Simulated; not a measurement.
# Pd3LuB2, PBE: a self-consistent calculation at fixed positions

Program: an electronic-structure code (development build), plane waves with its own PAW datasets. The cell is a known structure type with other elements put in, then strained and with its atoms displaced. It was generated, and needn't be a real material.

## Input

Lengths are in Å, energies in eV and positions fractional. Keys for the starting density, mixing and convergence are left out.

```yaml
crystal:
  lattice:
    - [2.778452, 4.70296, -0.025609]
    - [-2.725092, 4.672153, -0.043656]
    - [0.009954, -0.022057, 3.044954]
  atoms:
    - { symbol: Pd, position: [0.579641, 0.472026, 0.516173] }
    - { symbol: Pd, position: [0.507912, 0.999093, 0.46292] }
    - { symbol: Pd, position: [0.015113, 0.486433, 0.453443] }
    - { symbol: Lu, position: [0.024866, 0.992812, 0.012523] }
    - { symbol: B, position: [0.315316, 0.371103, 0.953467] }
    - { symbol: B, position: [0.685582, 0.701453, 0.993817] }
kpoints:
  mp_grid: { grid: [4, 4, 6], shift: [0.0, 0.0, 0.0] }
magnetization:
  spin_polarized: false
scf:
  occupations: { method: gaussian, width: 0.0944 }
  lower_state_search: "off"
hamiltonian:
  pseudopotentials: { kind: paw }
  xc: pbe
basis:
  ecutwfc: 420
```

## Result

- Free energy: -35963.7889 eV per cell, -5993.9648 eV per atom (its zero depends on the PAW datasets)
- Energy extrapolated to zero smearing: -35963.7842 eV per cell
- Valence electrons: 85
- k-points at the start of the run: 52
- Spin: not polarised

Electrons near each atom are the smooth valence density's integral over a sphere (radii in Å: Pd 1.40, Lu 1.40, B 1.15). The spheres may overlap, only waves up to 11 Å⁻¹ are summed, and the values aren't ionic charges.

| Atom | Electrons |
|---|---|
| Pd 1 | 17.72 |
| Pd 2 | 17.79 |
| Pd 3 | 17.93 |
| Lu 4 | 22.93 |
| B 5 | 2.89 |
| B 6 | 3.14 |

Long-wave Fourier components of the smooth valence density, as its integral over the cell times exp(-iG·r), in electrons:

| h k l | d, Å | Re | Im |
|---|---|---|---|
| 1 0 0 | 4.769 | 5.85 | 3.25 |
| 0 1 0 | 4.722 | 4.15 | -2.36 |
| 1 1 0 | 4.687 | 2.69 | -5.71 |
| 0 0 1 | 3.045 | -14.5 | -5.83 |
| 1 -1 0 | 2.752 | 5.13 | -6.87 |
| 2 1 0 | 2.731 | 10.5 | 3.26 |
| 1 2 0 | 2.704 | 7.42 | 0.66 |
| 0 1 -1 | 2.574 | 24.0 | 5.41 |
| 1 1 -1 | 2.571 | 24.1 | -3.70 |
| 1 0 -1 | 2.568 | 24.1 | -3.91 |
| 1 0 1 | 2.564 | 22.8 | -9.56 |
| 0 1 1 | 2.544 | 24.2 | 1.59 |
| 1 1 1 | 2.536 | 24.0 | 6.02 |
| 2 0 0 | 2.385 | 36.2 | -15.1 |

This state isn't known to be the ground state.
